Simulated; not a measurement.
# GaYO4Li2, HSE06: a self-consistent calculation at fixed positions

Program: an electronic-structure code (development build), plane waves with its own PAW datasets. The cell is a known structure type with other elements put in, at an estimated volume. It was generated, and needn't be a real material.

## Input

Lengths are in Å, energies in eV and positions fractional. Keys for the starting density, mixing and convergence are left out.

```yaml
crystal:
  lattice:
    - [-2.593708, 2.593708, 3.333226]
    - [2.593708, -2.593708, 3.333226]
    - [2.593708, 2.593708, -3.333226]
  atoms:
    - { symbol: Ga, position: [0.0, 0.0, 0.0] }
    - { symbol: "Y", position: [0.5, 0.5, 0.0] }
    - { symbol: O, position: [0.331, 0.331, 0.378] }
    - { symbol: O, position: [0.669, 0.047, 0.0] }
    - { symbol: O, position: [0.953, 0.953, 0.622] }
    - { symbol: O, position: [0.047, 0.669, 0.0] }
    - { symbol: Li, position: [0.75, 0.25, 0.5] }
    - { symbol: Li, position: [0.25, 0.75, 0.5] }
kpoints:
  mp_grid: { grid: [3, 3, 3], shift: [0, 0, 0] }
magnetization:
  spin_polarized: false
scf:
  occupations: { method: fermi_dirac }
hamiltonian:
  pseudopotentials: { kind: paw }
  xc: hse06
basis:
  ecutwfc: 420
```

## Result

The hybrid ran on the mesh above. Its free energy and density were then corrected to a 5×5×5 mesh, by adding the change that a PBE run showed between the two meshes.

- Free energy: -10320.3881 eV per cell, -1290.0485 eV per atom (its zero depends on the PAW datasets)
- Valence electrons: 54
- k-points at the start of the run: 6
- Spin: not polarised

Electrons near each atom are the smooth valence density's integral over a sphere (radii in Å: Ga 1.40, Y 1.40, O 0.95, Li 1.40). The spheres may overlap, only waves up to 11 Å⁻¹ are summed, and the values aren't ionic charges.

| Atom | Electrons |
|---|---|
| Ga 1 | 15.50 |
| Y 2 | 8.61 |
| O 3 | 5.85 |
| O 4 | 5.85 |
| O 5 | 5.85 |
| O 6 | 5.85 |
| Li 7 | 3.51 |
| Li 8 | 3.51 |

Long-wave Fourier components of the smooth valence density, as its integral over the cell times exp(-iG·r), in electrons:

| h k l | d, Å | Re | Im |
|---|---|---|---|
| 0 1 0 | 4.094 | 8.45 | 0.00 |
| 0 1 -1 | 4.094 | 8.45 | 0.00 |
| 1 0 0 | 4.094 | 8.45 | 0.00 |
| 1 0 -1 | 4.094 | 8.45 | 0.00 |
| 0 0 1 | 3.668 | 14.9 | 0.00 |
| 1 -1 0 | 3.668 | 14.9 | 0.00 |
| 1 1 -1 | 3.333 | 7.00 | 0.00 |
| 1 -1 1 | 2.594 | 4.21 | 0.00 |
| 1 -1 -1 | 2.594 | 4.21 | 0.00 |
| 0 2 -1 | 2.467 | 15.2 | -13.3 |
| 1 1 0 | 2.467 | 15.2 | 13.3 |
| 1 1 -2 | 2.467 | 15.2 | 13.3 |
| 2 0 -1 | 2.467 | 15.2 | -13.3 |
| 0 1 1 | 2.191 | 1.74 | 6.89 |

This state isn't known to be the ground state.
